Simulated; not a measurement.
# Si4Au4Cd4, r2SCAN: a self-consistent calculation at fixed positions

Program: an electronic-structure code (development build), plane waves with its own PAW datasets. The cell is disordered. It was generated, and needn't be a real material.

## Input

Lengths are in Å, energies in eV and positions fractional. Keys for the starting density, mixing and convergence are left out.

```yaml
crystal:
  lattice:
    - [6.67454, 0.524321, -0.04594]
    - [-0.981312, 6.397797, -0.448319]
    - [-0.371945, -2.172694, 6.869526]
  atoms:
    - { symbol: Si, position: [0.617205, 0.567489, 0.308404] }
    - { symbol: Si, position: [0.789726, 0.361632, 0.945246] }
    - { symbol: Si, position: [0.975925, 0.006358, 0.237646] }
    - { symbol: Si, position: [0.626997, 0.097743, 0.110072] }
    - { symbol: Au, position: [0.47102, 0.614613, 0.92717] }
    - { symbol: Au, position: [0.873487, 0.751773, 0.837078] }
    - { symbol: Au, position: [0.202878, 0.290193, 0.592106] }
    - { symbol: Au, position: [0.382398, 0.91158, 0.321282] }
    - { symbol: Cd, position: [0.749387, 0.290577, 0.528186] }
    - { symbol: Cd, position: [0.23183, 0.344054, 0.189199] }
    - { symbol: Cd, position: [0.016603, 0.713235, 0.443915] }
    - { symbol: Cd, position: [0.29588, 0.974995, 0.809829] }
kpoints:
  mp_grid: { grid: [3, 3, 3], shift: [0.0, 0.5, 0.0] }
magnetization:
  spin_polarized: false
scf:
  occupations: { method: fermi_dirac }
  lower_state_search: "off"
hamiltonian:
  pseudopotentials: { kind: paw }
  xc: r2scan
basis:
  ecutwfc: 500
```

## Result

- Free energy: -88277.8221 eV per cell, -7356.4852 eV per atom (its zero depends on the PAW datasets)
- Energy extrapolated to zero smearing: -88277.7515 eV per cell
- Valence electrons: 172
- k-points at the start of the run: 14
- Spin: not polarised

Electrons near each atom are the smooth valence density's integral over a sphere (radii in Å: Si 1.40, Au 1.40, Cd 1.40). The spheres may overlap, only waves up to 11 Å⁻¹ are summed, and the values aren't ionic charges.

| Atom | Electrons |
|---|---|
| Si 1 | 2.94 |
| Si 2 | 2.85 |
| Si 3 | 3.00 |
| Si 4 | 3.04 |
| Au 5 | 17.72 |
| Au 6 | 17.72 |
| Au 7 | 17.71 |
| Au 8 | 17.74 |
| Cd 9 | 18.63 |
| Cd 10 | 18.66 |
| Cd 11 | 18.67 |
| Cd 12 | 18.60 |

Long-wave Fourier components of the smooth valence density, as its integral over the cell times exp(-iG·r), in electrons:

| h k l | d, Å | Re | Im |
|---|---|---|---|
| 0 0 1 | 6.700 | -14.6 | 6.28 |
| 1 0 0 | 6.633 | 1.85 | -30.3 |
| 0 1 0 | 6.029 | -2.54 | 5.69 |
| 0 1 -1 | 5.607 | 7.30 | 17.2 |
| 1 0 -1 | 5.011 | -12.2 | -7.82 |
| 1 -1 0 | 4.726 | 2.79 | -18.5 |
| 1 0 1 | 4.463 | -34.0 | -0.20 |
| 1 -1 1 | 4.293 | 44.0 | 27.7 |
| 1 1 -1 | 4.271 | -8.83 | -12.9 |
| 1 1 0 | 4.237 | -15.6 | -9.77 |
| 0 1 1 | 3.841 | -9.23 | 22.1 |
| 1 -1 -1 | 3.539 | 11.5 | 4.77 |
| 0 1 -2 | 3.521 | 34.6 | -22.9 |
| 0 0 2 | 3.350 | 1.52 | 24.3 |

This state isn't known to be the ground state.
